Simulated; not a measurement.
# Be2K2F8Pb, PBE: a self-consistent calculation at fixed positions

Program: an electronic-structure code (development build), plane waves with its own PAW datasets. The cell is strained, with displaced atoms. It was generated, and needn't be a real material.

## Input

Lengths are in Å, energies in eV and positions fractional. Keys for the starting density, mixing and convergence are left out.

```yaml
crystal:
  lattice:
    - [5.356149, 0.007294, 0.00373]
    - [-2.671758, 4.666573, -0.00716]
    - [-2.671296, 1.54543, 6.718622]
  atoms:
    - { symbol: Be, position: [0.389003, 0.582656, 0.235547] }
    - { symbol: Be, position: [0.599856, 0.393326, 0.792677] }
    - { symbol: K, position: [0.231486, 0.821349, 0.612092] }
    - { symbol: K, position: [0.768674, 0.199664, 0.362953] }
    - { symbol: F, position: [0.325507, 0.633479, 0.017901] }
    - { symbol: F, position: [0.640478, 0.347791, 0.974869] }
    - { symbol: Pb, position: [0.006191, 0.975621, 0.007781] }
    - { symbol: F, position: [0.284835, 0.696958, 0.303763] }
    - { symbol: F, position: [0.269753, 0.283123, 0.286505] }
    - { symbol: F, position: [0.744642, 0.765381, 0.280551] }
    - { symbol: F, position: [0.708242, 0.289283, 0.685693] }
    - { symbol: F, position: [0.232575, 0.237969, 0.704939] }
    - { symbol: F, position: [0.725919, 0.745874, 0.691671] }
kpoints:
  mp_grid: { grid: [4, 4, 3], shift: [0.0, 0.0, 0.5] }
magnetization:
  spin_polarized: false
scf:
  occupations: { method: fermi_dirac }
  lower_state_search: "off"
hamiltonian:
  pseudopotentials: { kind: paw }
  xc: pbe
basis:
  ecutwfc: 420
```

## Result

- Free energy: -21647.2977 eV per cell, -1665.1767 eV per atom (its zero depends on the PAW datasets)
- Energy extrapolated to zero smearing: -21647.2977 eV per cell
- Valence electrons: 92
- k-points at the start of the run: 26
- Spin: not polarised

Electrons near each atom are the smooth valence density's integral over a sphere (radii in Å: Be 1.31, K 1.40, F 0.96, Pb 1.40). The spheres may overlap, only waves up to 11 Å⁻¹ are summed, and the values aren't ionic charges.

| Atom | Electrons |
|---|---|
| Be 1 | 8.96 |
| Be 2 | 7.54 |
| K 3 | 7.88 |
| K 4 | 7.88 |
| F 5 | 6.79 |
| F 6 | 6.89 |
| Pb 7 | 11.67 |
| F 8 | 6.87 |
| F 9 | 6.85 |
| F 10 | 6.76 |
| F 11 | 6.78 |
| F 12 | 6.74 |
| F 13 | 6.74 |

Long-wave Fourier components of the smooth valence density, as its integral over the cell times exp(-iG·r), in electrons:

| h k l | d, Å | Re | Im |
|---|---|---|---|
| 0 0 1 | 6.722 | 2.68 | -1.67 |
| 0 1 0 | 4.552 | 1.25 | 0.61 |
| 1 0 0 | 4.533 | -1.28 | -1.28 |
| 1 -1 -1 | 4.520 | -2.77 | -1.80 |
| 0 1 1 | 4.234 | 4.98 | 2.01 |
| 1 0 -1 | 4.224 | 7.55 | -0.66 |
| 1 -1 0 | 4.220 | 9.08 | -0.17 |
| 0 1 -1 | 3.430 | -6.38 | -0.69 |
| 1 0 1 | 3.419 | -2.40 | -1.23 |
| 1 -1 -2 | 3.411 | -2.35 | -2.01 |
| 0 0 2 | 3.361 | -10.2 | -2.94 |
| 0 1 2 | 3.049 | 10.3 | 0.06 |
| 1 -1 1 | 3.048 | 19.4 | -1.43 |
| 1 0 -2 | 3.047 | 9.64 | -0.41 |

This state isn't known to be the ground state.
